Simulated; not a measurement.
# Ca2H2Br2Cu, PBE +U: a self-consistent calculation at fixed positions

Program: an electronic-structure code (development build), plane waves with its own PAW datasets. The cell is a crystal's, with a point defect. It was generated, and needn't be a real material.

## Input

Lengths are in Å, energies in eV and positions fractional. Keys for the starting density, mixing and convergence are left out.

```yaml
crystal:
  lattice:
    - [4.045369, 0.092344, -0.065783]
    - [0.092344, 4.076814, -0.001852]
    - [-0.134891, -0.003797, 8.446958]
  atoms:
    - { symbol: Ca, position: [0.025338, 0.457076, 0.133591] }
    - { symbol: Ca, position: [0.467561, 0.998032, 0.857828] }
    - { symbol: H, position: [0.979057, 0.947436, 0.999515] }
    - { symbol: H, position: [0.499482, 0.521503, 0.006451] }
    - { symbol: Br, position: [0.012957, 0.518935, 0.663731] }
    - { symbol: Br, position: [0.520038, 0.004678, 0.339695] }
    - { symbol: Cu, position: [0.517692, 0.413145, 0.506247], spin: 1.0 }
kpoints:
  mp_grid: { grid: [5, 5, 2], shift: [0.5, 0.5, 0.5] }
magnetization:
  spin_polarized: true
scf:
  occupations: { method: fermi_dirac }
  lower_state_search: "off"
hamiltonian:
  pseudopotentials: { kind: paw }
  xc: pbe
  hubbard:
    projectors: all-electron-ortho-atomic
    sites: [{ l: d, u_eff: 2.35, site: 6 }]
basis:
  ecutwfc: 420
```

## Result

- Free energy: -15861.3040 eV per cell, -2265.9006 eV per atom (its zero depends on the PAW datasets)
- Energy extrapolated to zero smearing: -15861.2469 eV per cell
- Valence electrons: 55
- k-points at the start of the run: 25
- Spin: collinear, with every site's spin moment under 0.01 μB

Electrons near each atom are the smooth valence density's integral over a sphere (radii in Å: Ca 1.40, H 0.66, Br 1.40, Cu 1.40). The spheres may overlap, only waves up to 11 Å⁻¹ are summed, and the values aren't ionic charges.

| Atom | Electrons |
|---|---|
| Ca 1 | 8.41 |
| Ca 2 | 8.39 |
| H 3 | 0.66 |
| H 4 | 0.65 |
| Br 5 | 6.15 |
| Br 6 | 6.22 |
| Cu 7 | 18.68 |

Eigenvalues of the Hubbard occupation matrices (spin up; spin down):

- Cu 7 3d: 0.98 0.99 0.99 0.99 1.00; 0.98 0.99 0.99 0.99 1.00

Long-wave Fourier components of the smooth valence density, as its integral over the cell times exp(-iG·r), in electrons:

| h k l | d, Å | Re | Im |
|---|---|---|---|
| 0 0 1 | 8.444 | -11.2 | 1.07 |
| 0 0 2 | 4.222 | 12.1 | -1.42 |
| 0 1 0 | 4.074 | -13.6 | -9.41 |
| 1 0 0 | 4.041 | -16.1 | -0.39 |
| 1 0 -1 | 3.691 | 15.1 | 0.44 |
| 0 1 1 | 3.669 | 11.7 | 9.90 |
| 0 1 -1 | 3.669 | 14.7 | 4.74 |
| 1 0 1 | 3.600 | 16.7 | -6.94 |
| 1 0 -2 | 2.967 | -13.8 | 16.5 |
| 1 1 0 | 2.936 | -1.62 | 5.54 |
| 0 1 2 | 2.932 | -14.6 | 9.43 |
| 0 1 -2 | 2.931 | -11.1 | -23.6 |
| 1 0 2 | 2.873 | -13.8 | -12.0 |
| 0 0 3 | 2.814 | -16.7 | 0.65 |

This state isn't known to be the ground state.
